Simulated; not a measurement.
# Zr3GeO8, r2SCAN: a self-consistent calculation at fixed positions

Program: an electronic-structure code (development build), plane waves with its own PAW datasets. The cell is strained, with displaced atoms. It was generated, and needn't be a real material.

## Input

Lengths are in Å, energies in eV and positions fractional. Keys for the starting density, mixing and convergence are left out.

```yaml
crystal:
  lattice:
    - [-0.038945, 4.920926, 0.059953]
    - [5.07861, -0.038945, -0.021458]
    - [2.542238, 2.37839, -5.125205]
  atoms:
    - { symbol: Zr, position: [0.49824, 0.499978, 0.003225] }
    - { symbol: Zr, position: [0.740636, 0.241512, 0.510445] }
    - { symbol: Zr, position: [0.246872, 0.742817, 0.501192] }
    - { symbol: Ge, position: [0.018027, 0.987557, 0.006699] }
    - { symbol: O, position: [0.565473, 0.556918, 0.305906] }
    - { symbol: O, position: [0.465478, 0.855352, 0.669594] }
    - { symbol: O, position: [0.122553, 0.144403, 0.331915] }
    - { symbol: O, position: [0.861088, 0.448352, 0.674222] }
    - { symbol: O, position: [0.304521, 0.29044, 0.831533] }
    - { symbol: O, position: [0.718615, 0.138934, 0.16464] }
    - { symbol: O, position: [0.871737, 0.895342, 0.817284] }
    - { symbol: O, position: [0.118618, 0.691544, 0.181498] }
kpoints:
  mp_grid: { grid: [4, 4, 4], shift: [0.0, 0.0, 0.0] }
magnetization:
  spin_polarized: false
scf:
  occupations: { method: fermi_dirac, width: 0.049 }
  lower_state_search: "off"
hamiltonian:
  pseudopotentials: { kind: paw }
  xc: r2scan
basis:
  ecutwfc: 500
```

## Result

- Free energy: -21454.1230 eV per cell, -1787.8436 eV per atom (its zero depends on the PAW datasets)
- Energy extrapolated to zero smearing: -21454.1230 eV per cell
- Valence electrons: 98
- k-points at the start of the run: 36
- Spin: not polarised

Electrons near each atom are the smooth valence density's integral over a sphere (radii in Å: Zr 1.40, Ge 1.40, O 0.95). The spheres may overlap, only waves up to 11 Å⁻¹ are summed, and the values aren't ionic charges.

| Atom | Electrons |
|---|---|
| Zr 1 | 10.04 |
| Zr 2 | 10.62 |
| Zr 3 | 10.32 |
| Ge 4 | 15.18 |
| O 5 | 5.87 |
| O 6 | 5.91 |
| O 7 | 5.86 |
| O 8 | 5.89 |
| O 9 | 5.88 |
| O 10 | 5.79 |
| O 11 | 5.83 |
| O 12 | 5.92 |

Long-wave Fourier components of the smooth valence density, as the integral over the cell of the density times exp(-iG·r), in electrons:

| h k l | d, Å | Re | Im |
|---|---|---|---|
| 0 0 1 | 5.143 | 3.09 | -0.22 |
| 0 1 1 | 4.569 | 4.82 | 1.25 |
| 0 1 0 | 4.538 | 4.04 | -0.03 |
| 1 0 0 | 4.481 | 4.67 | 0.53 |
| 1 0 1 | 4.397 | 3.53 | -2.69 |
| 1 -1 0 | 3.561 | 6.07 | -0.26 |
| 1 1 1 | 3.506 | 5.91 | -0.14 |
| 1 -1 -1 | 2.960 | 26.8 | -1.51 |
| 1 1 0 | 2.913 | 26.6 | -0.52 |
| 1 -1 1 | 2.896 | 25.5 | -2.50 |
| 1 1 2 | 2.882 | 24.6 | -2.30 |
| 0 1 2 | 2.853 | 9.43 | 0.26 |
| 1 0 -1 | 2.845 | 7.81 | 0.13 |
| 0 1 -1 | 2.831 | 6.97 | -1.27 |

This state isn't known to be the ground state.
